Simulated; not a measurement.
# Ta2Ba2Zn2, HSE06: a self-consistent calculation at fixed positions

Program: an electronic-structure code (development build), plane waves with its own PAW datasets. The cell is a known structure type with other elements put in, then strained and with its atoms displaced. It was generated, and needn't be a real material.

## Input

Lengths are in Å, energies in eV and positions fractional. Keys for the starting density, mixing and convergence are left out.

```yaml
crystal:
  lattice:
    - [4.44976, -0.022233, -0.008283]
    - [-2.244134, 3.796033, 0.077133]
    - [-0.017944, 0.18258, 9.63922]
  atoms:
    - { symbol: Ta, position: [0.350171, 0.678573, 0.250943] }
    - { symbol: Ta, position: [0.670385, 0.353256, 0.750098] }
    - { symbol: Ba, position: [0.99033, 0.992946, 0.000435] }
    - { symbol: Ba, position: [0.00117, 0.006785, 0.505142] }
    - { symbol: Zn, position: [0.337929, 0.675331, 0.75245] }
    - { symbol: Zn, position: [0.659595, 0.339679, 0.257513] }
kpoints:
  mp_grid: { grid: [3, 3, 1], shift: [0, 0, 0] }
magnetization:
  spin_polarized: false
scf:
  occupations: { method: fermi_dirac, width: 0.0164 }
hamiltonian:
  pseudopotentials: { kind: paw }
  xc: hse06
basis:
  ecutwfc: 420
```

## Result

The hybrid ran on the mesh above. Its free energy and density were then corrected to a 5×5×2 mesh, by adding the change that a PBE run showed between the two meshes.

- Free energy: -38405.3815 eV per cell, -6400.8969 eV per atom (its zero depends on the PAW datasets)
- Valence electrons: 70
- k-points at the start of the run: 5
- Spin: not polarised

Electrons near each atom are the smooth valence density's integral over a sphere (radii in Å: Ta 1.40, Ba 1.40, Zn 1.40). The spheres may overlap, only waves up to 11 Å⁻¹ are summed, and the values aren't ionic charges.

| Atom | Electrons |
|---|---|
| Ta 1 | 11.05 |
| Ta 2 | 11.06 |
| Ba 3 | 7.40 |
| Ba 4 | 7.41 |
| Zn 5 | 11.66 |
| Zn 6 | 11.66 |

Long-wave Fourier components of the smooth valence density, as its integral over the cell times exp(-iG·r), in electrons:

| h k l | d, Å | Re | Im |
|---|---|---|---|
| 0 0 1 | 9.634 | -0.43 | 0.27 |
| 0 0 2 | 4.817 | -27.4 | 0.98 |
| 1 -1 0 | 3.852 | -6.38 | -0.50 |
| 1 0 0 | 3.819 | -9.10 | 0.76 |
| 0 1 0 | 3.783 | -8.09 | 1.30 |
| 1 -1 -1 | 3.605 | 2.44 | 0.67 |
| 1 0 1 | 3.570 | 2.77 | 0.98 |
| 0 1 1 | 3.568 | -2.74 | 0.38 |
| 1 -1 1 | 3.550 | -2.30 | 0.10 |
| 1 0 -1 | 3.530 | -2.49 | -1.25 |
| 0 1 -1 | 3.476 | 3.28 | 1.26 |
| 0 0 3 | 3.211 | 0.95 | 0.26 |
| 1 -1 -2 | 3.042 | 20.2 | 1.56 |
| 0 1 2 | 3.032 | 22.3 | -1.92 |

This state isn't known to be the ground state.
